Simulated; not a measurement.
# TeK2Cl6, r2SCAN: a self-consistent calculation at fixed positions

Program: an electronic-structure code (development build), plane waves with its own PAW datasets. The cell matches entry 1010188 of the Crystallography Open Database, at 1.003 times its volume per atom.

## Input

Lengths are in Å, energies in eV and positions fractional. Keys for the starting density, mixing and convergence are left out.

```yaml
crystal:
  lattice:
    - [0.0, 7.177023, 0.0]
    - [7.177023, 0.0, 0.0]
    - [3.588512, 3.588512, -5.074966]
  atoms:
    - { symbol: Te, position: [0.0, 0.0, 0.0] }
    - { symbol: K, position: [0.25, 0.75, 0.5] }
    - { symbol: K, position: [0.75, 0.25, 0.5] }
    - { symbol: Cl, position: [0.25, 0.25, 0.5] }
    - { symbol: Cl, position: [0.75, 0.75, 0.5] }
    - { symbol: Cl, position: [0.251, 0.251, 0.0] }
    - { symbol: Cl, position: [0.251, 0.749, 0.0] }
    - { symbol: Cl, position: [0.749, 0.749, 0.0] }
    - { symbol: Cl, position: [0.749, 0.251, 0.0] }
kpoints:
  mp_grid: { grid: [3, 3, 4], shift: [0.0, 0.0, 0.5] }
magnetization:
  spin_polarized: false
scf:
  occupations: { method: fermi_dirac }
  lower_state_search: "off"
hamiltonian:
  pseudopotentials: { kind: paw }
  xc: r2scan
basis:
  ecutwfc: 500
```

## Result

- Free energy: -16593.8445 eV per cell, -1843.7605 eV per atom (its zero depends on the PAW datasets)
- Energy extrapolated to zero smearing: -16593.8445 eV per cell
- Valence electrons: 76
- k-points at the start of the run: 12
- Spin: not polarised

Electrons near each atom are the smooth valence density's integral over a sphere (radii in Å: Te 1.40, K 1.40, Cl 1.28). The spheres may overlap, only waves up to 11 Å⁻¹ are summed, and the values aren't ionic charges.

| Atom | Electrons |
|---|---|
| Te 1 | 13.82 |
| K 2 | 7.77 |
| K 3 | 7.77 |
| Cl 4 | 6.20 |
| Cl 5 | 6.20 |
| Cl 6 | 6.20 |
| Cl 7 | 6.20 |
| Cl 8 | 6.20 |
| Cl 9 | 6.20 |

Long-wave Fourier components of the smooth valence density, as its integral over the cell times exp(-iG·r), in electrons:

| h k l | d, Å | Re | Im |
|---|---|---|---|
| 0 1 0 | 5.860 | 13.1 | 0.00 |
| 1 0 0 | 5.860 | 13.1 | 0.00 |
| 1 0 1 | 5.860 | 13.1 | 0.00 |
| 0 1 1 | 5.860 | 13.1 | 0.00 |
| 0 0 1 | 5.075 | 9.79 | 0.00 |
| 1 -1 0 | 5.075 | 9.79 | 0.00 |
| 1 1 1 | 5.075 | 9.79 | 0.00 |
| 1 -1 1 | 3.588 | 13.2 | 0.00 |
| 1 1 0 | 3.588 | 13.2 | 0.00 |
| 1 1 2 | 3.588 | 13.2 | 0.00 |
| 1 -1 -1 | 3.588 | 13.2 | 0.00 |
| 0 2 1 | 3.588 | 13.2 | 0.00 |
| 2 0 1 | 3.588 | 13.2 | 0.00 |
| 0 1 2 | 3.060 | 9.25 | 0.00 |

This state isn't known to be the ground state.
